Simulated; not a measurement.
# BCH3, a composed functional: a self-consistent calculation at fixed positions

Program: an electronic-structure code (development build), plane waves with its own PAW datasets. The system is an isolated atom, molecule or cluster in a periodic box.

## Input

Lengths are in Å, energies in eV and positions fractional. Keys for the starting density, mixing and convergence are left out.

```yaml
crystal:
  lattice:
    - [9.989288, 0.0, 0.0]
    - [0.0, 12.006194, 0.0]
    - [0.0, 0.0, 10.122602]
  atoms:
    - { symbol: B, position: [0.462787791, 0.459885061, 0.532405758] }
    - { symbol: C, position: [0.489920725, 0.572411848, 0.507437497] }
    - { symbol: H, position: [0.441349044, 0.36609347, 0.550475228] }
    - { symbol: H, position: [0.440010246, 0.63390653, 0.565784678] }
    - { symbol: H, position: [0.559989754, 0.595283044, 0.434215322] }
kpoints:
  mp_grid: { grid: [1, 1, 1], shift: [0, 0, 0] }
magnetization:
  spin_polarized: false
scf:
  occupations: { method: gaussian, width: 0.0697 }
hamiltonian:
  pseudopotentials: { kind: paw }
  xc:
    exchange: hjs_pbesol
    correlation: pbesol
    exx: { coeff: 0.325, omega: 0.294 }
basis:
  ecutwfc: 420
```

## Result

- Free energy: -447.3813 eV per cell, -89.4763 eV per atom (its zero depends on the PAW datasets)
- Valence electrons: 10
- k-points at the start of the run: 1
- Spin: not polarised

Electrons near each atom are the smooth valence density's integral over a sphere (radii in Å: B 1.15, C 1.06, H 0.66). The spheres may overlap, only waves up to 11 Å⁻¹ are summed, and the values aren't ionic charges.

| Atom | Electrons |
|---|---|
| B 1 | 3.22 |
| C 2 | 4.48 |
| H 3 | 0.79 |
| H 4 | 0.87 |
| H 5 | 0.88 |

Long-wave Fourier components of the smooth valence density, as its integral over the cell times exp(-iG·r), in electrons:

| h k l | d, Å | Re | Im |
|---|---|---|---|
| 0 1 0 | 12.006 | -8.36 | 1.61 |
| 0 0 1 | 10.123 | -9.21 | 1.02 |
| 1 0 0 | 9.989 | -9.17 | -1.21 |
| 0 1 1 | 7.739 | 7.93 | -2.30 |
| 0 1 -1 | 7.739 | 7.51 | -0.70 |
| 1 1 0 | 7.679 | 7.46 | -0.57 |
| 1 -1 0 | 7.679 | 7.91 | 2.49 |
| 1 0 1 | 7.110 | 8.81 | 0.18 |
| 1 0 -1 | 7.110 | 8.11 | 2.07 |
| 1 1 1 | 6.118 | -7.33 | 1.31 |
| 1 1 -1 | 6.118 | -6.45 | -0.26 |
| 1 -1 1 | 6.118 | -7.38 | -1.62 |
| 1 -1 -1 | 6.118 | -7.23 | -3.02 |
| 0 2 0 | 6.003 | 4.51 | -2.56 |

This state isn't known to be the ground state.
